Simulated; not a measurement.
# B2Ru3Dy, PBE +U: a self-consistent calculation at fixed positions

Program: an electronic-structure code (development build), plane waves with its own PAW datasets. The cell is a known structure type with other elements put in, then strained and with its atoms displaced. It was generated, and needn't be a real material.

## Input

Lengths are in Å, energies in eV and positions fractional. Keys for the starting density, mixing and convergence are left out.

```yaml
crystal:
  lattice:
    - [2.692491, 4.722133, 0.034733]
    - [-2.722079, 4.739215, 0.076807]
    - [-0.023219, 0.035538, 2.991984]
  atoms:
    - { symbol: B, position: [0.337302, 0.344158, 0.997333] }
    - { symbol: B, position: [0.674187, 0.643518, 0.012791] }
    - { symbol: Ru, position: [0.45701, 0.521442, 0.458926] }
    - { symbol: Ru, position: [0.460101, 0.007361, 0.474815] }
    - { symbol: Ru, position: [0.983283, 0.478828, 0.514184] }
    - { symbol: Dy, position: [0.052909, 0.991529, 0.990476] }
kpoints:
  mp_grid: { grid: [4, 4, 6], shift: [0.0, 0.0, 0.0] }
magnetization:
  spin_polarized: true
scf:
  occupations: { method: fermi_dirac }
hamiltonian:
  pseudopotentials: { kind: paw }
  xc: pbe
  hubbard:
    projectors: all-electron-ortho-atomic
    sites: [{ species: Dy, l: f, u_eff: 4.04 }]
basis:
  ecutwfc: 420
```

## Result

- Free energy: -28554.2427 eV per cell, -4759.0404 eV per atom (its zero depends on the PAW datasets)
- Energy extrapolated to zero smearing: -28554.1826 eV per cell
- Valence electrons: 74
- k-points at the start of the run: 52
- Spin: collinear
- Total spin moment of the cell: about 4.9 μB

Electrons near each atom are the smooth valence density's integral over a sphere (radii in Å: B 1.15, Ru 1.40, Dy 1.40). The spheres may overlap, only waves up to 11 Å⁻¹ are summed, and the values aren't ionic charges. The spin moments are the program's own, from other spheres that don't overlap.

| Atom | Electrons | Spin moment, μB |
|---|---|---|
| B 1 | 3.32 | 0.00 |
| B 2 | 3.25 | 0.00 |
| Ru 3 | 15.77 | -0.04 |
| Ru 4 | 15.62 | -0.06 |
| Ru 5 | 15.66 | -0.05 |
| Dy 6 | 18.08 | 4.98 |

Eigenvalues of the Hubbard occupation matrices (spin up; spin down):

- Dy 6 4f: 1.00 1.00 1.00 1.00 1.00 1.00 1.00; 0.01 0.01 0.01 0.02 0.04 0.99 1.00

Long-wave Fourier components of the smooth valence density, as its integral over the cell times exp(-iG·r), in electrons:

| h k l | d, Å | Re | Im |
|---|---|---|---|
| 1 1 0 | 4.730 | 1.26 | -8.41 |
| 0 1 0 | 4.711 | 0.81 | 0.18 |
| 1 0 0 | 4.687 | 0.96 | -10.5 |
| 0 0 1 | 2.991 | -13.2 | -2.51 |
| 1 2 0 | 2.732 | 4.20 | -0.77 |
| 2 1 0 | 2.718 | 3.23 | -9.42 |
| 1 -1 0 | 2.707 | 3.80 | -3.50 |
| 1 1 1 | 2.555 | 17.9 | -1.36 |
| 0 1 1 | 2.554 | 17.9 | 1.70 |
| 1 0 -1 | 2.523 | 17.1 | -4.87 |
| 1 0 1 | 2.519 | 15.8 | 4.36 |
| 1 1 -1 | 2.502 | 17.0 | 0.35 |
| 0 1 -1 | 2.497 | 16.8 | 0.14 |
| 2 2 0 | 2.365 | 28.0 | 2.92 |

This state isn't known to be the ground state. An open f shell has many self-consistent states, and a run often ends in a higher one.
